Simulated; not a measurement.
# Si2Te4, r2SCAN: a self-consistent calculation at fixed positions

Program: an electronic-structure code (development build), plane waves with its own PAW datasets. The cell is a known structure type with other elements put in, then strained and with its atoms displaced. It was generated, and needn't be a real material.

## Input

Lengths are in Å, energies in eV and positions fractional. Keys for the starting density, mixing and convergence are left out.

```yaml
crystal:
  lattice:
    - [3.986138, -0.029067, -0.035669]
    - [-0.039692, 5.442291, 0.027935]
    - [-0.057868, 0.033189, 6.566545]
  atoms:
    - { symbol: Si, position: [0.987998, 0.969643, 0.971934] }
    - { symbol: Si, position: [0.540854, 0.530805, 0.527375] }
    - { symbol: Te, position: [0.04588, 0.184541, 0.291076] }
    - { symbol: Te, position: [0.439628, 0.286663, 0.854582] }
    - { symbol: Te, position: [9.5e-05, 0.7745, 0.586973] }
    - { symbol: Te, position: [0.423929, 0.770068, 0.115091] }
kpoints:
  mp_grid: { grid: [5, 4, 3], shift: [0.0, 0.5, 0.5] }
magnetization:
  spin_polarized: false
scf:
  occupations: { method: fermi_dirac }
  lower_state_search: "off"
hamiltonian:
  pseudopotentials: { kind: paw }
  xc: r2scan
basis:
  ecutwfc: 500
```

## Result

- Free energy: -29252.7494 eV per cell, -4875.4582 eV per atom (its zero depends on the PAW datasets)
- Energy extrapolated to zero smearing: -29252.6961 eV per cell
- Valence electrons: 72
- k-points at the start of the run: 30
- Spin: not polarised

Electrons near each atom are the smooth valence density's integral over a sphere (radii in Å: Si 1.40, Te 1.40). The spheres may overlap, only waves up to 11 Å⁻¹ are summed, and the values aren't ionic charges.

| Atom | Electrons |
|---|---|
| Si 1 | 3.83 |
| Si 2 | 3.51 |
| Te 3 | 14.21 |
| Te 4 | 14.21 |
| Te 5 | 14.36 |
| Te 6 | 14.36 |

Long-wave Fourier components of the smooth valence density, as its integral over the cell times exp(-iG·r), in electrons:

| h k l | d, Å | Re | Im |
|---|---|---|---|
| 0 0 1 | 6.566 | 3.54 | -3.42 |
| 0 1 0 | 5.442 | 5.95 | 2.12 |
| 0 1 1 | 4.210 | 0.87 | -12.2 |
| 0 1 -1 | 4.169 | 0.48 | 1.30 |
| 1 0 0 | 3.985 | 1.65 | -12.2 |
| 1 0 -1 | 3.434 | -18.4 | 0.26 |
| 1 0 1 | 3.381 | -24.3 | -11.1 |
| 0 0 2 | 3.283 | -2.97 | -4.19 |
| 1 -1 0 | 3.238 | 10.5 | -2.44 |
| 1 1 0 | 3.193 | 7.00 | 0.27 |
| 1 -1 -1 | 2.927 | -25.9 | 4.03 |
| 1 1 -1 | 2.881 | 26.1 | -2.42 |
| 1 -1 1 | 2.881 | 18.8 | 9.79 |
| 1 1 1 | 2.862 | -25.7 | -8.84 |

This state isn't known to be the ground state.
